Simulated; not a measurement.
# Fe2O6La2, r2SCAN +U: a self-consistent calculation at fixed positions

Program: an electronic-structure code (development build), plane waves with its own PAW datasets. The cell is a known structure type with other elements put in, at an estimated volume. It was generated, and needn't be a real material.

## Input

Lengths are in Å, energies in eV and positions fractional. Keys for the starting density, mixing and convergence are left out.

```yaml
crystal:
  lattice:
    - [3.97508893, 0.0, 0.0]
    - [0.0, 3.97508893, 0.0]
    - [0.0, 0.0, 7.95017787]
  atoms:
    - { symbol: Fe, position: [0.0, 0.0, 0.0], spin: 5.0 }
    - { symbol: Fe, position: [0.0, 0.0, 0.5], spin: -5.0 }
    - { symbol: O, position: [0.5, 0.0, 0.0] }
    - { symbol: O, position: [0.5, 0.0, 0.5] }
    - { symbol: O, position: [0.0, 0.5, 0.0] }
    - { symbol: O, position: [0.0, 0.5, 0.5] }
    - { symbol: O, position: [0.0, 0.0, 0.25] }
    - { symbol: O, position: [0.0, 0.0, 0.75] }
    - { symbol: La, position: [0.5, 0.5, 0.25] }
    - { symbol: La, position: [0.5, 0.5, 0.75] }
kpoints:
  mp_grid: { grid: [5, 5, 3], shift: [0.5, 0.5, 0.0] }
magnetization:
  spin_polarized: true
scf:
  occupations: { method: gaussian, width: 0.0423 }
hamiltonian:
  pseudopotentials: { kind: paw }
  xc: r2scan
  hubbard:
    projectors: all-electron-ortho-atomic
    sites: [{ species: Fe, l: d, u_eff: 5.79 }]
basis:
  ecutwfc: 500
```

## Result

- Free energy: -24919.8135 eV per cell, -2491.9813 eV per atom (its zero depends on the PAW datasets)
- Energy extrapolated to zero smearing: -24919.8135 eV per cell
- Valence electrons: 90
- k-points at the start of the run: 12
- Spin: collinear
- Total spin moment of the cell: about 0.0 μB

Electrons near each atom are the smooth valence density's integral over a sphere (radii in Å: Fe 1.40, O 0.95, La 1.40). The spheres may overlap, only waves up to 11 Å⁻¹ are summed, and the values aren't ionic charges. The spin moments are the program's own, from other spheres that don't overlap.

| Atom | Electrons | Spin moment, μB |
|---|---|---|
| Fe 1 | 15.96 | 4.09 |
| Fe 2 | 15.96 | -4.09 |
| O 3 | 5.75 | 0.16 |
| O 4 | 5.75 | -0.16 |
| O 5 | 5.75 | 0.16 |
| O 6 | 5.75 | -0.16 |
| O 7 | 5.75 | 0.00 |
| O 8 | 5.75 | 0.00 |
| La 9 | 8.00 | 0.00 |
| La 10 | 8.00 | 0.00 |

Long-wave Fourier components of the smooth valence density, as the integral over the cell of the density times exp(-iG·r), in electrons:

| h k l | d, Å | Re | Im |
|---|---|---|---|
| 0 0 2 | 3.975 | 24.1 | 0.00 |
| 0 1 0 | 3.975 | 24.1 | 0.00 |
| 1 0 0 | 3.975 | 24.1 | 0.00 |
| 0 1 2 | 2.811 | 19.7 | 0.00 |
| 0 1 -2 | 2.811 | 19.7 | 0.00 |
| 1 0 2 | 2.811 | 19.7 | 0.00 |
| 1 0 -2 | 2.811 | 19.7 | 0.00 |
| 1 1 0 | 2.811 | 19.7 | 0.00 |
| 1 -1 0 | 2.811 | 19.7 | 0.00 |
| 1 1 2 | 2.295 | -7.61 | 0.00 |
| 1 1 -2 | 2.295 | -7.61 | 0.00 |
| 1 -1 2 | 2.295 | -7.61 | 0.00 |
| 1 -1 -2 | 2.295 | -7.61 | 0.00 |
| 0 0 4 | 1.988 | 37.3 | 0.00 |

This state isn't known to be the ground state.
